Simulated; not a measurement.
# BSc2Si2, PBEsol: a self-consistent calculation at fixed positions

Program: an electronic-structure code (development build), plane waves with its own PAW datasets. The cell is a known structure type with other elements put in, then strained and with its atoms displaced. It was generated, and needn't be a real material.

## Input

Lengths are in Å, energies in eV and positions fractional. Keys for the starting density, mixing and convergence are left out.

```yaml
crystal:
  lattice:
    - [-0.011646, 3.695316, -0.017291]
    - [3.682624, -0.011646, -0.021268]
    - [1.869617, 1.869582, -5.87397]
  atoms:
    - { symbol: B, position: [0.984635, 0.016092, 0.001733] }
    - { symbol: Sc, position: [0.344726, 0.369283, 0.303775] }
    - { symbol: Sc, position: [0.671152, 0.66521, 0.697884] }
    - { symbol: Si, position: [0.164024, 0.152938, 0.707897] }
    - { symbol: Si, position: [0.866032, 0.854745, 0.260942] }
kpoints:
  mp_grid: { grid: [5, 5, 3], shift: [0.0, 0.0, 0.0] }
magnetization:
  spin_polarized: false
scf:
  occupations: { method: fermi_dirac }
  lower_state_search: "off"
hamiltonian:
  pseudopotentials: { kind: paw }
  xc: pbesol
basis:
  ecutwfc: 420
```

## Result

- Free energy: -5615.9056 eV per cell, -1123.1811 eV per atom (its zero depends on the PAW datasets)
- Energy extrapolated to zero smearing: -5615.8674 eV per cell
- Valence electrons: 33
- k-points at the start of the run: 38
- Spin: not polarised

Electrons near each atom are the smooth valence density's integral over a sphere (radii in Å: B 1.15, Sc 1.40, Si 1.40). The spheres may overlap, only waves up to 11 Å⁻¹ are summed, and the values aren't ionic charges.

| Atom | Electrons |
|---|---|
| B 1 | 3.43 |
| Sc 2 | 9.84 |
| Sc 3 | 9.75 |
| Si 4 | 4.13 |
| Si 5 | 4.36 |

Long-wave Fourier components of the smooth valence density, as its integral over the cell times exp(-iG·r), in electrons:

| h k l | d, Å | Re | Im |
|---|---|---|---|
| 0 0 1 | 5.854 | -4.62 | -0.10 |
| 1 0 1 | 3.533 | -4.93 | 0.68 |
| 0 1 1 | 3.525 | -3.78 | 0.90 |
| 1 0 0 | 3.514 | -3.54 | 0.35 |
| 0 1 0 | 3.501 | -4.66 | 0.69 |
| 0 0 2 | 2.927 | -10.2 | -0.41 |
| 1 0 2 | 2.696 | 10.8 | -0.75 |
| 0 1 2 | 2.694 | 11.0 | -1.76 |
| 1 0 -1 | 2.671 | 11.1 | -0.07 |
| 0 1 -1 | 2.663 | 10.7 | -1.02 |
| 1 -1 0 | 2.617 | 13.6 | 0.76 |
| 1 1 1 | 2.600 | 13.4 | -1.82 |
| 1 -1 -1 | 2.390 | -3.43 | -0.02 |
| 1 1 2 | 2.389 | -1.88 | 0.39 |

This state isn't known to be the ground state.
